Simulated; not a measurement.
# Mo3SSe8Ga, LDA: a self-consistent calculation at fixed positions

Program: an electronic-structure code (development build), plane waves with its own PAW datasets. The cell is a crystal's, with a point defect. It was generated, and needn't be a real material.

## Input

Lengths are in Å, energies in eV and positions fractional. Keys for the starting density, mixing and convergence are left out.

```yaml
crystal:
  lattice:
    - [0.004205, 5.208271, 5.263507]
    - [5.203711, 0.053064, 5.214648]
    - [5.183143, 5.138843, 0.073633]
  atoms:
    - { symbol: Mo, position: [0.405027, 0.392821, 0.393634] }
    - { symbol: Mo, position: [0.808762, 0.390306, 0.399349] }
    - { symbol: S, position: [0.409016, 0.402462, 0.790833] }
    - { symbol: Mo, position: [0.39901, 0.813451, 0.383052] }
    - { symbol: Se, position: [0.647761, 0.624907, 0.634372] }
    - { symbol: Se, position: [0.094112, 0.650825, 0.621844] }
    - { symbol: Se, position: [0.648463, 0.643099, 0.078019] }
    - { symbol: Se, position: [0.651597, 0.094885, 0.625715] }
    - { symbol: Se, position: [0.132008, 0.124397, 0.152465] }
    - { symbol: Se, position: [0.595481, 0.134392, 0.128721] }
    - { symbol: Se, position: [0.127392, 0.134324, 0.602317] }
    - { symbol: Se, position: [0.130131, 0.599395, 0.128935] }
    - { symbol: Ga, position: [0.010684, 0.993779, 0.003486] }
kpoints:
  mp_grid: { grid: [3, 3, 3], shift: [0.5, 0.5, 0.5] }
magnetization:
  spin_polarized: false
scf:
  occupations: { method: fermi_dirac }
  lower_state_search: "off"
hamiltonian:
  pseudopotentials: { kind: paw }
  xc: lda
basis:
  ecutwfc: 420
```

## Result

- Free energy: -62173.9640 eV per cell, -4782.6126 eV per atom (its zero depends on the PAW datasets)
- Energy extrapolated to zero smearing: -62173.8436 eV per cell
- Valence electrons: 189
- k-points at the start of the run: 14
- Spin: not polarised

Electrons near each atom are the smooth valence density's integral over a sphere (radii in Å: Mo 1.40, S 1.32, Se 1.40, Ga 1.40). The spheres may overlap, only waves up to 11 Å⁻¹ are summed, and the values aren't ionic charges.

| Atom | Electrons |
|---|---|
| Mo 1 | 12.53 |
| Mo 2 | 12.70 |
| S 3 | 5.14 |
| Mo 4 | 12.63 |
| Se 5 | 15.00 |
| Se 6 | 15.00 |
| Se 7 | 15.10 |
| Se 8 | 15.12 |
| Se 9 | 15.05 |
| Se 10 | 14.99 |
| Se 11 | 15.05 |
| Se 12 | 15.00 |
| Ga 13 | 12.23 |

Long-wave Fourier components of the smooth valence density, as its integral over the cell times exp(-iG·r), in electrons:

| h k l | d, Å | Re | Im |
|---|---|---|---|
| 1 1 1 | 6.032 | -9.37 | 6.54 |
| 1 0 0 | 6.025 | -3.41 | -2.54 |
| 0 1 0 | 5.949 | -4.08 | -4.45 |
| 0 0 1 | 5.918 | -15.4 | -17.7 |
| 1 1 0 | 5.201 | 11.0 | -6.62 |
| 0 1 1 | 5.191 | 7.49 | 7.01 |
| 1 0 1 | 5.146 | 3.24 | 5.74 |
| 2 1 1 | 3.702 | 8.91 | -1.77 |
| 1 2 1 | 3.683 | 7.86 | -2.24 |
| 1 0 -1 | 3.665 | 19.4 | -3.84 |
| 1 -1 0 | 3.661 | 8.37 | -4.51 |
| 1 1 2 | 3.649 | 19.7 | 7.48 |
| 0 1 -1 | 3.615 | 18.4 | 2.27 |
| 2 2 1 | 3.157 | 18.9 | 11.8 |

This state isn't known to be the ground state.
